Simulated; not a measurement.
# FeCl2, r2SCAN: a self-consistent calculation at fixed positions

Program: an electronic-structure code (development build), plane waves with its own PAW datasets. The cell is a known structure type with other elements put in, at an estimated volume. It was generated, and needn't be a real material.

## Input

Lengths are in Å, energies in eV and positions fractional. Keys for the starting density, mixing and convergence are left out.

```yaml
crystal:
  lattice:
    - [3.639503, 0.0, 0.0]
    - [-1.819751, 3.151904, 0.0]
    - [0.0, 0.0, 6.004407]
  atoms:
    - { symbol: Fe, position: [0.0, 0.0, 0.0] }
    - { symbol: Cl, position: [0.33333, 0.66667, 0.25] }
    - { symbol: Cl, position: [0.66667, 0.33333, 0.75] }
kpoints:
  mp_grid: { grid: [6, 6, 3], shift: [0.0, 0.0, 0.0] }
magnetization:
  spin_polarized: false
scf:
  occupations: { method: fermi_dirac }
  lower_state_search: "off"
hamiltonian:
  pseudopotentials: { kind: paw }
  xc: r2scan
basis:
  ecutwfc: 500
```

## Result

- Free energy: -6653.9678 eV per cell, -2217.9893 eV per atom (its zero depends on the PAW datasets)
- Energy extrapolated to zero smearing: -6653.9671 eV per cell
- Valence electrons: 30
- k-points at the start of the run: 17
- Spin: not polarised

Electrons near each atom are the smooth valence density's integral over a sphere (radii in Å: Fe 1.40, Cl 1.28). The spheres may overlap, only waves up to 11 Å⁻¹ are summed, and the values aren't ionic charges.

| Atom | Electrons |
|---|---|
| Fe 1 | 14.98 |
| Cl 2 | 6.16 |
| Cl 3 | 6.16 |

Long-wave Fourier components of the smooth valence density, as the integral over the cell of the density times exp(-iG·r), in electrons:

| h k l | d, Å | Re | Im |
|---|---|---|---|
| 0 0 1 | 6.004 | 14.4 | 0.00 |
| 0 1 0 | 3.152 | 7.93 | 0.00 |
| 1 0 0 | 3.152 | 7.93 | 0.00 |
| 1 -1 0 | 3.152 | 7.93 | 0.00 |
| 0 0 2 | 3.002 | 4.43 | 0.00 |
| 1 0 1 | 2.791 | 5.48 | 0.00 |
| 1 0 -1 | 2.791 | 16.2 | 0.00 |
| 0 1 1 | 2.791 | 16.2 | 0.00 |
| 0 1 -1 | 2.791 | 5.48 | 0.00 |
| 1 -1 1 | 2.791 | 16.2 | 0.00 |
| 1 -1 -1 | 2.791 | 5.48 | 0.00 |
| 0 1 2 | 2.174 | 10.9 | 0.00 |
| 0 1 -2 | 2.174 | 10.9 | 0.00 |
| 1 0 2 | 2.174 | 10.9 | 0.00 |

This state isn't known to be the ground state. Spin polarisation was switched off, and a magnetic state may lie much lower.
